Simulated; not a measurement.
# NaCl, a composed functional: a self-consistent calculation at fixed positions

Program: an electronic-structure code (development build), plane waves with its own PAW datasets. The cell matches entry 9003312 of the Crystallography Open Database, at 1.022 times its volume per atom.

## Input

Lengths are in Å, energies in eV and positions fractional. Keys for the starting density, mixing and convergence are left out.

```yaml
crystal:
  lattice:
    - [0.0, 2.88673942, 2.88673942]
    - [2.88673942, 0.0, 2.88673942]
    - [2.88673942, 2.88673942, 0.0]
  atoms:
    - { symbol: Na, position: [0.0, 0.0, 0.0] }
    - { symbol: Cl, position: [0.5, 0.5, 0.5] }
kpoints:
  mp_grid: { grid: [5, 5, 5], shift: [0.0, 0.0, 0.0] }
magnetization:
  spin_polarized: false
scf:
  occupations: { method: fermi_dirac }
  lower_state_search: "off"
hamiltonian:
  pseudopotentials: { kind: paw }
  xc: { exchange: { rpw86: 0.49, pbe: 0.51 }, correlation: pbe }
basis:
  ecutwfc: 420
```

## Result

- Free energy: -2581.5690 eV per cell, -1290.7845 eV per atom (its zero depends on the PAW datasets)
- Energy extrapolated to zero smearing: -2581.5690 eV per cell
- Valence electrons: 16
- k-points at the start of the run: 10
- Spin: not polarised

Electrons near each atom are the smooth valence density's integral over a sphere (radii in Å: Na 1.40, Cl 1.28). The spheres may overlap, only waves up to 11 Å⁻¹ are summed, and the values aren't ionic charges.

| Atom | Electrons |
|---|---|
| Na 1 | 8.21 |
| Cl 2 | 6.22 |

Long-wave Fourier components of the smooth valence density, as its integral over the cell times exp(-iG·r), in electrons:

| h k l | d, Å | Re | Im |
|---|---|---|---|
| 0 1 0 | 3.333 | 2.83 | 0.00 |
| 1 0 0 | 3.333 | 2.83 | 0.00 |
| 1 1 1 | 3.333 | 2.83 | 0.00 |
| 0 0 1 | 3.333 | 2.83 | 0.00 |
| 0 1 1 | 2.887 | 9.89 | 0.00 |
| 1 0 1 | 2.887 | 9.89 | 0.00 |
| 1 1 0 | 2.887 | 9.89 | 0.00 |
| 1 2 1 | 2.041 | 6.88 | 0.00 |
| 2 1 1 | 2.041 | 6.88 | 0.00 |
| 0 1 -1 | 2.041 | 6.88 | 0.00 |
| 1 0 -1 | 2.041 | 6.88 | 0.00 |
| 1 1 2 | 2.041 | 6.88 | 0.00 |
| 1 -1 0 | 2.041 | 6.88 | 0.00 |
| 1 2 2 | 1.741 | 4.01 | 0.00 |

This state isn't known to be the ground state.
